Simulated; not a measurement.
# Nb2H6, PBEsol: a self-consistent calculation at fixed positions

Program: an electronic-structure code (development build), plane waves with its own PAW datasets. The cell is a known structure type with other elements put in, at an estimated volume. It was generated, and needn't be a real material.

## Input

Lengths are in Å, energies in eV and positions fractional. Keys for the starting density, mixing and convergence are left out.

```yaml
crystal:
  lattice:
    - [2.3494449, 4.0693567, 0.0]
    - [-2.3494449, 4.0693567, 0.0]
    - [0.0, 0.0, 4.34220815]
  atoms:
    - { symbol: Nb, position: [0.3333, 0.3334, 0.25] }
    - { symbol: Nb, position: [0.6666, 0.6667, 0.75] }
    - { symbol: H, position: [0.3333, 0.6667, 0.0] }
    - { symbol: H, position: [0.3333, 0.0, 0.5] }
    - { symbol: H, position: [0.0, 0.3333, 0.0] }
    - { symbol: H, position: [0.6667, 0.3333, 0.5] }
    - { symbol: H, position: [0.6667, 0.0, 0.0] }
    - { symbol: H, position: [0.0, 0.6667, 0.5] }
kpoints:
  mp_grid: { grid: [5, 5, 4], shift: [0.0, 0.0, 0.5] }
magnetization:
  spin_polarized: false
scf:
  occupations: { method: gaussian, width: 0.0183 }
  lower_state_search: "off"
hamiltonian:
  pseudopotentials: { kind: paw }
  xc: pbesol
basis:
  ecutwfc: 420
```

## Result

- Free energy: -9081.8172 eV per cell, -1135.2271 eV per atom (its zero depends on the PAW datasets)
- Energy extrapolated to zero smearing: -9081.8172 eV per cell
- Valence electrons: 32
- k-points at the start of the run: 30
- Spin: not polarised

Electrons near each atom are the smooth valence density's integral over a sphere (radii in Å: Nb 1.40, H 0.66). The spheres may overlap, only waves up to 11 Å⁻¹ are summed, and the values aren't ionic charges.

| Atom | Electrons |
|---|---|
| Nb 1 | 11.16 |
| Nb 2 | 11.16 |
| H 3 | 0.69 |
| H 4 | 0.69 |
| H 5 | 0.69 |
| H 6 | 0.69 |
| H 7 | 0.69 |
| H 8 | 0.69 |

Long-wave Fourier components of the smooth valence density, as its integral over the cell times exp(-iG·r), in electrons:

| h k l | d, Å | Re | Im |
|---|---|---|---|
| 0 1 0 | 4.069 | -8.71 | 0.00 |
| 1 0 0 | 4.069 | -8.71 | 0.00 |
| 1 1 0 | 4.069 | -8.71 | 0.00 |
| 0 1 1 | 2.969 | -11.4 | 0.00 |
| 0 1 -1 | 2.969 | 11.4 | 0.00 |
| 1 0 1 | 2.969 | -11.4 | 0.00 |
| 1 0 -1 | 2.969 | 11.4 | 0.00 |
| 1 1 1 | 2.969 | 11.4 | 0.00 |
| 1 1 -1 | 2.969 | -11.4 | 0.00 |
| 1 -1 0 | 2.349 | 8.02 | 0.01 |
| 1 2 0 | 2.349 | 8.02 | 0.00 |
| 2 1 0 | 2.349 | 8.02 | 0.00 |
| 0 0 2 | 2.171 | -5.60 | 0.00 |
| 1 -1 1 | 2.066 | 0.00 | 2.51 |

This state isn't known to be the ground state.
